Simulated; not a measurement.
# Tb2As4Cu2, PBE +U: a self-consistent calculation at fixed positions

Program: an electronic-structure code (development build), plane waves with its own PAW datasets. The cell is strained, with displaced atoms. It was generated, and needn't be a real material.

## Input

Lengths are in Å, energies in eV and positions fractional. Keys for the starting density, mixing and convergence are left out.

```yaml
crystal:
  lattice:
    - [3.829664, 0.025389, 0.048414]
    - [0.025389, 3.893083, 0.047152]
    - [0.122878, 0.119676, 9.751464]
  atoms:
    - { symbol: Tb, position: [0.266587, 0.245853, 0.238117] }
    - { symbol: Tb, position: [0.76212, 0.717512, 0.751157] }
    - { symbol: As, position: [0.734987, 0.245012, 0.989258] }
    - { symbol: As, position: [0.238747, 0.722123, 0.006295] }
    - { symbol: As, position: [0.777059, 0.747394, 0.339722] }
    - { symbol: As, position: [0.219904, 0.259964, 0.65425] }
    - { symbol: Cu, position: [0.731546, 0.294773, 0.498163] }
    - { symbol: Cu, position: [0.232476, 0.751198, 0.492587] }
kpoints:
  mp_grid: { grid: [5, 5, 2], shift: [0.0, 0.5, 0.5] }
magnetization:
  spin_polarized: false
scf:
  occupations: { method: cold, width: 0.0109 }
hamiltonian:
  pseudopotentials: { kind: paw }
  xc: pbe
  hubbard:
    projectors: all-electron-ortho-atomic
    sites:
      - { species: Cu, l: d, u: 3.81, j: 0.91 }
      - { species: Tb, l: f, u: 4.23, j: 0.91 }
basis:
  ecutwfc: 420
```

## Result

- Free energy: -52557.0573 eV per cell, -6569.6322 eV per atom (its zero depends on the PAW datasets)
- Energy extrapolated to zero smearing: -52557.0572 eV per cell
- Valence electrons: 136
- k-points at the start of the run: 25
- Spin: not polarised

Electrons near each atom are the smooth valence density's integral over a sphere (radii in Å: Tb 1.40, As 1.40, Cu 1.40). The spheres may overlap, only waves up to 11 Å⁻¹ are summed, and the values aren't ionic charges.

| Atom | Electrons |
|---|---|
| Tb 1 | 16.88 |
| Tb 2 | 16.88 |
| As 3 | 14.07 |
| As 4 | 14.06 |
| As 5 | 14.41 |
| As 6 | 14.41 |
| Cu 7 | 18.89 |
| Cu 8 | 18.88 |

Eigenvalues of the Hubbard occupation matrices (for one spin):

- Tb 1 4f: 0.04 0.05 0.07 1.00 1.00 1.00 1.00
- Tb 2 4f: 0.04 0.05 0.07 1.00 1.00 1.00 1.00
- Cu 7 3d: 0.96 0.97 0.98 0.98 0.99
- Cu 8 3d: 0.96 0.97 0.98 0.98 0.99

Long-wave Fourier components of the smooth valence density, as its integral over the cell times exp(-iG·r), in electrons:

| h k l | d, Å | Re | Im |
|---|---|---|---|
| 0 0 1 | 9.747 | -22.6 | -0.92 |
| 0 0 2 | 4.873 | 18.7 | 0.25 |
| 0 1 0 | 3.892 | -9.38 | 0.20 |
| 1 0 0 | 3.829 | 3.41 | 0.04 |
| 0 1 1 | 3.645 | -2.27 | -4.63 |
| 1 0 1 | 3.594 | -11.8 | 1.75 |
| 0 1 -1 | 3.585 | 8.46 | 2.00 |
| 1 0 -1 | 3.534 | 6.68 | -2.92 |
| 0 0 3 | 3.249 | 8.52 | -0.88 |
| 0 1 2 | 3.078 | -22.7 | 0.32 |
| 1 0 2 | 3.048 | -22.9 | -1.02 |
| 0 1 -2 | 3.006 | 16.2 | -0.65 |
| 1 0 -2 | 2.975 | 19.7 | -0.78 |
| 1 1 0 | 2.747 | 6.20 | 2.36 |

This state isn't known to be the ground state.
